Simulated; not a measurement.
# Yb2Se2, PBE: a self-consistent calculation at fixed positions

Program: an electronic-structure code (development build), plane waves with its own PAW datasets. The cell matches entry 1010894 of the Crystallography Open Database, at 0.974 times its volume per atom.

## Input

Lengths are in Å, energies in eV and positions fractional. Keys for the starting density, mixing and convergence are left out.

```yaml
crystal:
  lattice:
    - [2.90812618, 2.90812618, 5.81625235]
    - [-2.90812618, 2.90812618, 0.0]
    - [2.90812618, 2.90812618, 0.0]
  atoms:
    - { symbol: Yb, position: [0.0, 0.0, 0.0] }
    - { symbol: Yb, position: [0.5, 0.5, 0.0] }
    - { symbol: Se, position: [0.0, 0.5, 0.5] }
    - { symbol: Se, position: [0.5, 0.0, 0.5] }
kpoints:
  mp_grid: { grid: [3, 5, 5], shift: [0.0, 0.0, 0.5] }
magnetization:
  spin_polarized: true
scf:
  occupations: { method: fermi_dirac }
hamiltonian:
  pseudopotentials: { kind: paw }
  xc: pbe
basis:
  ecutwfc: 420
```

## Result

- Free energy: -38535.9633 eV per cell, -9633.9908 eV per atom (its zero depends on the PAW datasets)
- Energy extrapolated to zero smearing: -38535.8976 eV per cell
- Valence electrons: 80
- k-points at the start of the run: 24
- Spin: collinear, with every site's spin moment under 0.01 μB

Electrons near each atom are the smooth valence density's integral over a sphere (radii in Å: Yb 1.40, Se 1.40). The spheres may overlap, only waves up to 11 Å⁻¹ are summed, and the values aren't ionic charges.

| Atom | Electrons |
|---|---|
| Yb 1 | 22.03 |
| Yb 2 | 22.03 |
| Se 3 | 15.15 |
| Se 4 | 15.15 |

Long-wave Fourier components of the smooth valence density, as its integral over the cell times exp(-iG·r), in electrons:

| h k l | d, Å | Re | Im |
|---|---|---|---|
| 0 0 1 | 3.358 | 11.6 | 0.00 |
| 1 1 0 | 3.358 | 11.6 | 0.00 |
| 1 -1 0 | 3.358 | 11.6 | 0.00 |
| 2 0 1 | 3.358 | 11.6 | 0.00 |
| 1 1 1 | 2.908 | 53.8 | 0.00 |
| 1 -1 1 | 2.908 | 53.8 | 0.00 |
| 2 0 0 | 2.908 | 53.8 | 0.00 |
| 0 2 0 | 2.056 | 40.6 | 0.00 |
| 2 0 2 | 2.056 | 40.6 | 0.00 |
| 1 1 -1 | 2.056 | 40.6 | 0.00 |
| 1 -1 -1 | 2.056 | 40.6 | 0.00 |
| 3 1 1 | 2.056 | 40.6 | 0.00 |
| 3 -1 1 | 2.056 | 40.6 | 0.00 |
| 0 2 1 | 1.754 | 7.02 | 0.00 |

This state isn't known to be the ground state.
